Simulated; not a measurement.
# Mn8Ti4, PBE: a self-consistent calculation at fixed positions

Program: an electronic-structure code (development build), plane waves with its own PAW datasets. The cell is strained, with displaced atoms. It was generated, and needn't be a real material.

## Input

Lengths are in Å, energies in eV and positions fractional. Keys for the starting density, mixing and convergence are left out.

```yaml
crystal:
  lattice:
    - [2.367789, 4.207832, 0.034403]
    - [-2.509391, 4.289586, 0.03412]
    - [0.000466, 0.064965, 8.045212]
  atoms:
    - { symbol: Mn, position: [0.80876, 0.776608, 0.262492] }
    - { symbol: Mn, position: [0.154634, 0.664255, 0.729417] }
    - { symbol: Mn, position: [0.327413, 0.83014, 0.255318] }
    - { symbol: Mn, position: [0.125655, 0.159938, 0.77171] }
    - { symbol: Mn, position: [0.881037, 0.280788, 0.232597] }
    - { symbol: Mn, position: [0.680372, 0.118756, 0.719623] }
    - { symbol: Mn, position: [0.031182, 0.011022, 0.017914] }
    - { symbol: Mn, position: [0.013991, 0.990906, 0.493436] }
    - { symbol: Ti, position: [0.358745, 0.376332, 0.430645] }
    - { symbol: Ti, position: [0.737463, 0.616096, 0.938593] }
    - { symbol: Ti, position: [0.320718, 0.337183, 0.017667] }
    - { symbol: Ti, position: [0.6998, 0.678902, 0.57349] }
kpoints:
  mp_grid: { grid: [4, 4, 3], shift: [0.0, 0.0, 0.0] }
magnetization:
  spin_polarized: false
scf:
  occupations: { method: fermi_dirac }
  lower_state_search: "off"
hamiltonian:
  pseudopotentials: { kind: paw }
  xc: pbe
basis:
  ecutwfc: 420
```

## Result

- Free energy: -41189.3481 eV per cell, -3432.4457 eV per atom (its zero depends on the PAW datasets)
- Energy extrapolated to zero smearing: -41189.0811 eV per cell
- Valence electrons: 168
- k-points at the start of the run: 26
- Spin: not polarised

Electrons near each atom are the smooth valence density's integral over a sphere (radii in Å: Mn 1.40, Ti 1.40). The spheres may overlap, only waves up to 11 Å⁻¹ are summed, and the values aren't ionic charges.

| Atom | Electrons |
|---|---|
| Mn 1 | 14.88 |
| Mn 2 | 15.03 |
| Mn 3 | 15.20 |
| Mn 4 | 15.10 |
| Mn 5 | 15.26 |
| Mn 6 | 15.06 |
| Mn 7 | 15.22 |
| Mn 8 | 15.06 |
| Ti 9 | 10.89 |
| Ti 10 | 11.00 |
| Ti 11 | 10.94 |
| Ti 12 | 11.00 |

Long-wave Fourier components of the smooth valence density, as its integral over the cell times exp(-iG·r), in electrons:

| h k l | d, Å | Re | Im |
|---|---|---|---|
| 0 0 1 | 8.044 | -1.40 | 0.66 |
| 0 1 0 | 4.290 | 17.7 | 2.68 |
| 1 1 0 | 4.247 | 15.1 | -4.04 |
| 1 0 0 | 4.168 | 29.3 | 0.18 |
| 0 0 2 | 4.022 | -20.5 | -2.01 |
| 0 1 1 | 3.798 | 6.93 | -8.10 |
| 1 1 1 | 3.781 | -19.0 | -13.1 |
| 0 1 -1 | 3.774 | -11.3 | -9.24 |
| 1 1 -1 | 3.731 | 10.7 | -8.33 |
| 1 0 1 | 3.714 | 9.92 | -1.76 |
| 1 0 -1 | 3.688 | -0.38 | -5.88 |
| 0 1 2 | 2.946 | -2.56 | -9.64 |
| 1 1 2 | 2.944 | 4.36 | -1.07 |
| 0 1 -2 | 2.923 | -5.99 | -0.07 |

This state isn't known to be the ground state.
